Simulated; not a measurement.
# Cs4F8O2SeTe, a composed functional: a self-consistent calculation at fixed positions

Program: an electronic-structure code (development build), plane waves with its own PAW datasets. The cell is a crystal's, with a point defect. It was generated, and needn't be a real material.

## Input

Lengths are in Å, energies in eV and positions fractional. Keys for the starting density, mixing and convergence are left out.

```yaml
crystal:
  lattice:
    - [6.778969, -0.052873, 0.008408]
    - [3.447295, -7.339413, 0.057331]
    - [-0.009006, 0.052043, -7.300619]
  atoms:
    - { symbol: Cs, position: [0.576019, 0.87809, 0.758165] }
    - { symbol: Cs, position: [0.448044, 0.131148, 0.261392] }
    - { symbol: F, position: [0.090669, 0.214163, 0.949047] }
    - { symbol: F, position: [0.916023, 0.77588, 0.442995] }
    - { symbol: F, position: [0.293558, 0.798149, 0.084513] }
    - { symbol: F, position: [0.656297, 0.193662, 0.5508] }
    - { symbol: F, position: [0.926491, 0.775654, 0.03995] }
    - { symbol: F, position: [0.093071, 0.230454, 0.559015] }
    - { symbol: F, position: [0.703734, 0.197918, 0.953854] }
    - { symbol: F, position: [0.345093, 0.775572, 0.44499] }
    - { symbol: Cs, position: [0.234294, 0.506582, 0.721652] }
    - { symbol: Cs, position: [0.770666, 0.478429, 0.238533] }
    - { symbol: O, position: [0.790994, 0.441471, 0.737787] }
    - { symbol: O, position: [0.235162, 0.542106, 0.262497] }
    - { symbol: Se, position: [0.850234, 0.236275, 0.739458] }
    - { symbol: Te, position: [0.088744, 0.789919, 0.223181] }
kpoints:
  mp_grid: { grid: [3, 3, 3], shift: [0.5, 0.5, 0.5] }
magnetization:
  spin_polarized: false
scf:
  occupations: { method: cold, width: 0.1898 }
  lower_state_search: "off"
hamiltonian:
  pseudopotentials: { kind: paw }
  xc: { exchange: { pbe: 0.42, slater: 0.58 }, correlation: pbe }
basis:
  ecutwfc: 420
```

## Result

- Free energy: -41877.6235 eV per cell, -2617.3515 eV per atom (its zero depends on the PAW datasets)
- Energy extrapolated to zero smearing: -41877.6235 eV per cell
- Valence electrons: 136
- k-points at the start of the run: 14
- Spin: not polarised

Electrons near each atom are the smooth valence density's integral over a sphere (radii in Å: Cs 1.40, F 0.96, O 0.95, Se 1.40, Te 1.40). The spheres may overlap, only waves up to 11 Å⁻¹ are summed, and the values aren't ionic charges.

| Atom | Electrons |
|---|---|
| Cs 1 | 6.66 |
| Cs 2 | 6.68 |
| F 3 | 6.62 |
| F 4 | 6.70 |
| F 5 | 6.84 |
| F 6 | 6.65 |
| F 7 | 6.83 |
| F 8 | 6.64 |
| F 9 | 6.65 |
| F 10 | 6.63 |
| Cs 11 | 6.66 |
| Cs 12 | 6.66 |
| O 13 | 5.87 |
| O 14 | 5.66 |
| Se 15 | 16.29 |
| Te 16 | 15.58 |

Long-wave Fourier components of the smooth valence density, as its integral over the cell times exp(-iG·r), in electrons:

| h k l | d, Å | Re | Im |
|---|---|---|---|
| 0 1 0 | 7.312 | 1.65 | -2.03 |
| 0 0 1 | 7.300 | -0.82 | -0.82 |
| 1 1 0 | 6.187 | 21.1 | 4.61 |
| 1 0 0 | 6.113 | 22.9 | 3.68 |
| 0 1 -1 | 5.204 | -33.7 | 3.78 |
| 0 1 1 | 5.129 | 39.6 | 1.14 |
| 1 1 -1 | 4.739 | -17.5 | 0.77 |
| 1 1 1 | 4.701 | 24.0 | -0.96 |
| 1 0 1 | 4.696 | -19.9 | -0.62 |
| 1 0 -1 | 4.678 | 30.2 | 0.97 |
| 1 2 0 | 3.987 | -22.8 | 2.17 |
| 1 -1 0 | 3.928 | -30.1 | -0.89 |
| 0 2 0 | 3.656 | -46.9 | 2.10 |
| 0 0 2 | 3.650 | -11.4 | -7.03 |

This state isn't known to be the ground state.
